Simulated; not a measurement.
# MoKRb2F6, r2SCAN +U: a self-consistent calculation at fixed positions

Program: an electronic-structure code (development build), plane waves with its own PAW datasets. The cell is strained, with displaced atoms. It was generated, and needn't be a real material.

## Input

Lengths are in Å, energies in eV and positions fractional. Keys for the starting density, mixing and convergence are left out.

```yaml
crystal:
  lattice:
    - [-0.105369, 4.502981, 4.544077]
    - [4.568546, -0.02685, 4.465558]
    - [4.581041, 4.436958, -0.039345]
  atoms:
    - { symbol: Mo, position: [0.032131, 0.956051, 0.998226] }
    - { symbol: K, position: [0.49874, 0.494151, 0.476919] }
    - { symbol: Rb, position: [0.279781, 0.214383, 0.234617] }
    - { symbol: Rb, position: [0.760233, 0.779178, 0.727787] }
    - { symbol: F, position: [0.80654, 0.204931, 0.189677] }
    - { symbol: F, position: [0.199501, 0.815605, 0.217801] }
    - { symbol: F, position: [0.236504, 0.747399, 0.780681] }
    - { symbol: F, position: [0.766843, 0.228316, 0.802982] }
    - { symbol: F, position: [0.220433, 0.218741, 0.783544] }
    - { symbol: F, position: [0.799692, 0.766117, 0.202082] }
kpoints:
  mp_grid: { grid: [4, 4, 4], shift: [0.0, 0.5, 0.5] }
magnetization:
  spin_polarized: true
scf:
  occupations: { method: fermi_dirac }
hamiltonian:
  pseudopotentials: { kind: paw }
  xc: r2scan
  hubbard:
    projectors: all-electron-ortho-atomic
    sites: [{ species: Mo, l: d, u_eff: 2.25 }]
    double_counting: amf
basis:
  ecutwfc: 500
```

## Result

- Free energy: -17935.3950 eV per cell, -1793.5395 eV per atom (its zero depends on the PAW datasets)
- Energy extrapolated to zero smearing: -17935.3950 eV per cell
- Valence electrons: 83
- k-points at the start of the run: 32
- Spin: collinear
- Total spin moment of the cell: about 3.0 μB

Electrons near each atom are the smooth valence density's integral over a sphere (radii in Å: Mo 1.40, K 1.40, Rb 1.40, F 0.96). The spheres may overlap, only waves up to 11 Å⁻¹ are summed, and the values aren't ionic charges. The spin moments are the program's own, from other spheres that don't overlap.

| Atom | Electrons | Spin moment, μB |
|---|---|---|
| Mo 1 | 13.52 | 1.23 |
| K 2 | 7.88 | 0.00 |
| Rb 3 | 7.44 | 0.00 |
| Rb 4 | 7.43 | 0.00 |
| F 5 | 6.75 | 0.03 |
| F 6 | 6.89 | 0.10 |
| F 7 | 6.77 | 0.07 |
| F 8 | 6.74 | 0.04 |
| F 9 | 6.75 | 0.04 |
| F 10 | 6.79 | 0.07 |

Eigenvalues of the Hubbard occupation matrices (spin up; spin down):

- Mo 1 4d: 0.22 0.23 0.97 0.98 0.98; 0.12 0.14 0.14 0.23 0.24

Long-wave Fourier components of the smooth valence density, as its integral over the cell times exp(-iG·r), in electrons:

| h k l | d, Å | Re | Im |
|---|---|---|---|
| 1 0 0 | 5.342 | 11.8 | -2.39 |
| 0 0 1 | 5.240 | 14.3 | -0.56 |
| 0 1 0 | 5.222 | 13.4 | 2.49 |
| 1 1 1 | 5.182 | 9.52 | -0.29 |
| 0 1 1 | 4.626 | 18.6 | -1.80 |
| 1 1 0 | 4.523 | 18.8 | 2.28 |
| 1 0 1 | 4.483 | 18.9 | -2.06 |
| 1 0 -1 | 3.276 | 13.9 | 0.63 |
| 1 -1 0 | 3.252 | 12.6 | -5.95 |
| 2 1 1 | 3.197 | 12.6 | -0.95 |
| 1 2 1 | 3.193 | 11.0 | -1.91 |
| 1 1 2 | 3.187 | 13.3 | 4.23 |
| 0 1 -1 | 3.171 | 12.7 | 2.01 |
| 1 -1 -1 | 2.814 | 3.34 | -0.60 |

This state isn't known to be the ground state.
